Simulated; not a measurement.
# Na2N4P2, a composed functional: a self-consistent calculation at fixed positions

Program: an electronic-structure code (development build), plane waves with its own PAW datasets. The cell matches entry 1537232 of the Crystallography Open Database, at 1.048 times its volume per atom.

## Input

Lengths are in Å, energies in eV and positions fractional. Keys for the starting density, mixing and convergence are left out.

```yaml
crystal:
  lattice:
    - [-2.525333, 2.525333, 3.543115]
    - [2.525333, -2.525333, 3.543115]
    - [2.525333, 2.525333, -3.543115]
  atoms:
    - { symbol: Na, position: [0.5, 0.5, 0.0] }
    - { symbol: Na, position: [0.25, 0.75, 0.5] }
    - { symbol: "N", position: [0.375, 0.2489, 0.3739] }
    - { symbol: "N", position: [0.7511, 0.125, 0.1261] }
    - { symbol: "N", position: [0.875, 0.0011, 0.6261] }
    - { symbol: "N", position: [0.9989, 0.625, 0.8739] }
    - { symbol: P, position: [0.0, 0.0, 0.0] }
    - { symbol: P, position: [0.75, 0.25, 0.5] }
kpoints:
  mp_grid: { grid: [5, 5, 5], shift: [0.0, 0.0, 0.0] }
magnetization:
  spin_polarized: false
scf:
  occupations: { method: cold, width: 0.0287 }
  lower_state_search: "off"
hamiltonian:
  pseudopotentials: { kind: paw }
  xc: { exchange: { rpw86: 0.3, rpbe: 0.7 }, correlation: pbe }
basis:
  ecutwfc: 420
```

## Result

- Free energy: -6056.0354 eV per cell, -757.0044 eV per atom (its zero depends on the PAW datasets)
- Energy extrapolated to zero smearing: -6056.0354 eV per cell
- Valence electrons: 48
- k-points at the start of the run: 18
- Spin: not polarised

Electrons near each atom are the smooth valence density's integral over a sphere (radii in Å: Na 1.40, N 1.02, P 1.39). The spheres may overlap, only waves up to 11 Å⁻¹ are summed, and the values aren't ionic charges.

| Atom | Electrons |
|---|---|
| Na 1 | 8.40 |
| Na 2 | 8.40 |
| N 3 | 5.29 |
| N 4 | 5.29 |
| N 5 | 5.29 |
| N 6 | 5.29 |
| P 7 | 7.36 |
| P 8 | 7.36 |

Long-wave Fourier components of the smooth valence density, as its integral over the cell times exp(-iG·r), in electrons:

| h k l | d, Å | Re | Im |
|---|---|---|---|
| 1 0 0 | 4.113 | -0.59 | -0.59 |
| 0 1 0 | 4.113 | -0.59 | 0.59 |
| 0 1 -1 | 4.113 | -0.59 | -0.59 |
| 1 0 -1 | 4.113 | -0.59 | 0.59 |
| 1 -1 1 | 2.525 | 8.28 | 0.00 |
| 1 -1 -1 | 2.525 | 8.28 | 0.00 |
| 0 2 -1 | 2.515 | 14.2 | -8.49 |
| 1 1 0 | 2.515 | 14.2 | 8.49 |
| 1 1 -2 | 2.515 | 14.2 | 8.49 |
| 2 0 -1 | 2.515 | 14.2 | -8.49 |
| 0 1 1 | 2.152 | -10.9 | -4.09 |
| 0 1 -2 | 2.152 | -4.09 | 10.9 |
| 1 0 1 | 2.152 | -4.09 | 10.9 |
| 1 0 -2 | 2.152 | -10.9 | -4.09 |

This state isn't known to be the ground state.
